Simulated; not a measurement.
# CH4, a composed functional: a self-consistent calculation at fixed positions

Program: an electronic-structure code (development build), plane waves with its own PAW datasets. The system is an isolated atom, molecule or cluster in a periodic box.

## Input

Lengths are in Å, energies in eV and positions fractional. Keys for the starting density, mixing and convergence are left out.

```yaml
crystal:
  lattice:
    - [10.621516, 0.0, 0.0]
    - [0.0, 10.786146, 0.0]
    - [0.0, 0.0, 10.530818]
  atoms:
    - { symbol: C, position: [0.529695024, 0.492752817, 0.518176658] }
    - { symbol: H, position: [0.573744676, 0.419749325, 0.570073487] }
    - { symbol: H, position: [0.426255324, 0.489045698, 0.516860626] }
    - { symbol: H, position: [0.55315729, 0.580250675, 0.563492301] }
    - { symbol: H, position: [0.566389191, 0.491545758, 0.429926513] }
kpoints:
  mp_grid: { grid: [1, 1, 1], shift: [0.0, 0.0, 0.0] }
magnetization:
  spin_polarized: false
scf:
  occupations: { method: fermi_dirac }
  lower_state_search: "off"
hamiltonian:
  pseudopotentials: { kind: paw }
  xc: { exchange: pbe, correlation: pbe }
basis:
  ecutwfc: 420
```

## Result

- Free energy: -315.5171 eV per cell, -63.1034 eV per atom (its zero depends on the PAW datasets)
- Energy extrapolated to zero smearing: -315.5171 eV per cell
- Valence electrons: 8
- k-points at the start of the run: 1
- Spin: not polarised

Electrons near each atom are the smooth valence density's integral over a sphere (radii in Å: C 1.06, H 0.66). The spheres may overlap, only waves up to 11 Å⁻¹ are summed, and the values aren't ionic charges.

| Atom | Electrons |
|---|---|
| C 1 | 4.72 |
| H 2 | 0.90 |
| H 3 | 0.86 |
| H 4 | 0.88 |
| H 5 | 0.98 |

Long-wave Fourier components of the smooth valence density, as its integral over the cell times exp(-iG·r), in electrons:

| h k l | d, Å | Re | Im |
|---|---|---|---|
| 0 1 0 | 10.786 | -7.46 | -0.29 |
| 1 0 0 | 10.621 | -7.30 | 1.41 |
| 0 0 1 | 10.531 | -7.40 | 0.91 |
| 1 1 0 | 7.568 | 6.89 | -1.03 |
| 1 -1 0 | 7.568 | 6.76 | -1.53 |
| 0 1 1 | 7.535 | 6.95 | -0.53 |
| 0 1 -1 | 7.535 | 6.90 | 1.06 |
| 1 0 1 | 7.478 | 6.60 | -2.10 |
| 1 0 -1 | 7.478 | 6.94 | -0.43 |
| 1 1 1 | 6.146 | -6.27 | 1.66 |
| 1 1 -1 | 6.146 | -6.51 | 0.17 |
| 1 -1 1 | 6.146 | -6.13 | 2.09 |
| 1 -1 -1 | 6.146 | -6.43 | 0.67 |
| 0 2 0 | 5.393 | 6.08 | 0.52 |

This state isn't known to be the ground state.
